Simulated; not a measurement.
# In4As4Ca2, PBE: a self-consistent calculation at fixed positions

Program: an electronic-structure code (development build), plane waves with its own PAW datasets. The cell is strained, with displaced atoms. It was generated, and needn't be a real material.

## Input

Lengths are in Å, energies in eV and positions fractional. Keys for the starting density, mixing and convergence are left out.

```yaml
crystal:
  lattice:
    - [4.138966, -0.013504, 0.049607]
    - [-2.081178, 3.613746, -0.068717]
    - [0.211979, -0.216678, 17.757378]
  atoms:
    - { symbol: In, position: [0.328664, 0.656661, 0.170343] }
    - { symbol: In, position: [0.665135, 0.334093, 0.671411] }
    - { symbol: In, position: [0.337154, 0.661061, 0.329003] }
    - { symbol: In, position: [0.678485, 0.342491, 0.825819] }
    - { symbol: As, position: [0.336414, 0.676652, 0.60362] }
    - { symbol: As, position: [0.687093, 0.34519, 0.105742] }
    - { symbol: As, position: [0.322011, 0.66368, 0.895397] }
    - { symbol: As, position: [0.662051, 0.328505, 0.39747] }
    - { symbol: Ca, position: [0.998642, 0.993897, 0.997555] }
    - { symbol: Ca, position: [0.997761, 0.000542, 0.500117] }
kpoints:
  mp_grid: { grid: [5, 5, 1], shift: [0.0, 0.0, 0.0] }
magnetization:
  spin_polarized: false
scf:
  occupations: { method: fermi_dirac }
  lower_state_search: "off"
hamiltonian:
  pseudopotentials: { kind: paw }
  xc: pbe
basis:
  ecutwfc: 420
```

## Result

- Free energy: -45455.3277 eV per cell, -4545.5328 eV per atom (its zero depends on the PAW datasets)
- Energy extrapolated to zero smearing: -45455.3204 eV per cell
- Valence electrons: 132
- k-points at the start of the run: 13
- Spin: not polarised

Electrons near each atom are the smooth valence density's integral over a sphere (radii in Å: In 1.40, As 1.40, Ca 1.40). The spheres may overlap, only waves up to 11 Å⁻¹ are summed, and the values aren't ionic charges.

| Atom | Electrons |
|---|---|
| In 1 | 11.52 |
| In 2 | 11.51 |
| In 3 | 11.49 |
| In 4 | 11.50 |
| As 5 | 14.19 |
| As 6 | 14.20 |
| As 7 | 14.19 |
| As 8 | 14.19 |
| Ca 9 | 8.43 |
| Ca 10 | 8.45 |

Long-wave Fourier components of the smooth valence density, as its integral over the cell times exp(-iG·r), in electrons:

| h k l | d, Å | Re | Im |
|---|---|---|---|
| 0 0 1 | 17.750 | -0.39 | 0.31 |
| 0 0 2 | 8.875 | 6.30 | -0.12 |
| 0 0 3 | 5.917 | -0.94 | -0.46 |
| 0 0 4 | 4.437 | -43.1 | 0.72 |
| 0 1 0 | 3.606 | -28.4 | 0.58 |
| 1 -1 0 | 3.599 | -28.0 | 0.07 |
| 1 0 0 | 3.580 | -25.1 | 0.60 |
| 0 1 -1 | 3.551 | -3.66 | -0.12 |
| 0 0 5 | 3.550 | 0.58 | 1.25 |
| 1 -1 1 | 3.550 | 3.02 | -0.67 |
| 0 1 1 | 3.517 | 0.51 | 1.46 |
| 1 0 1 | 3.515 | 0.12 | 0.18 |
| 1 -1 -1 | 3.505 | -4.05 | 0.94 |
| 1 0 -1 | 3.503 | 4.97 | -0.10 |

This state isn't known to be the ground state.
